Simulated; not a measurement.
# Co2O2, PBE +U: a self-consistent calculation at fixed positions

Program: an electronic-structure code (development build), plane waves with its own PAW datasets. The cell is a known structure type with other elements put in, at an estimated volume. It was generated, and needn't be a real material.

## Input

Lengths are in Å, energies in eV and positions fractional. Keys for the starting density, mixing and convergence are left out.

```yaml
crystal:
  lattice:
    - [4.23543361, 2.1177168, 2.1177168]
    - [2.1177168, 4.23543361, 2.1177168]
    - [2.1177168, 2.1177168, 4.23543361]
  atoms:
    - { symbol: Co, position: [0.0, 0.0, 0.0], spin: 3.0 }
    - { symbol: Co, position: [0.5, 0.5, 0.5], spin: -3.0 }
    - { symbol: O, position: [0.25, 0.25, 0.25] }
    - { symbol: O, position: [0.75, 0.75, 0.75] }
kpoints:
  mp_grid: { grid: [7, 7, 7], shift: [0.5, 0.5, 0.5] }
magnetization:
  spin_polarized: true
scf:
  occupations: { method: gaussian, width: 0.0606 }
hamiltonian:
  pseudopotentials: { kind: paw }
  xc: pbe
  hubbard:
    projectors: all-electron-ortho-atomic
    sites: [{ species: Co, l: d, u_eff: 2.34 }]
basis:
  ecutwfc: 420
```

## Result

- Free energy: -11383.3160 eV per cell, -2845.8290 eV per atom (its zero depends on the PAW datasets)
- Energy extrapolated to zero smearing: -11383.3160 eV per cell
- Valence electrons: 46
- k-points at the start of the run: 44
- Spin: collinear
- Total spin moment of the cell: about 0.0 μB

Electrons near each atom are the smooth valence density's integral over a sphere (radii in Å: Co 1.39, O 0.95). The spheres may overlap, only waves up to 11 Å⁻¹ are summed, and the values aren't ionic charges. The spin moments are the program's own, from other spheres that don't overlap.

| Atom | Electrons | Spin moment, μB |
|---|---|---|
| Co 1 | 16.48 | 2.48 |
| Co 2 | 16.48 | -2.48 |
| O 3 | 5.71 | 0.00 |
| O 4 | 5.71 | 0.00 |

Long-wave Fourier components of the smooth valence density, as its integral over the cell times exp(-iG·r), in electrons:

| h k l | d, Å | Re | Im |
|---|---|---|---|
| 0 1 1 | 2.445 | 14.6 | 0.00 |
| 1 0 1 | 2.445 | 14.6 | 0.00 |
| 1 1 0 | 2.445 | 14.6 | 0.00 |
| 2 2 2 | 2.445 | 14.7 | 0.00 |
| 1 1 2 | 2.118 | 26.6 | 0.00 |
| 1 2 1 | 2.118 | 26.6 | 0.00 |
| 2 1 1 | 2.118 | 26.6 | 0.00 |
| 0 1 -1 | 1.498 | 17.7 | 0.00 |
| 1 0 -1 | 1.498 | 17.7 | 0.00 |
| 1 -1 0 | 1.498 | 17.7 | 0.00 |
| 3 3 2 | 1.498 | 18.0 | 0.00 |
| 2 3 3 | 1.498 | 18.0 | 0.00 |
| 3 2 3 | 1.498 | 18.0 | 0.00 |
| 0 0 2 | 1.277 | 8.81 | 0.00 |

This state isn't known to be the ground state.
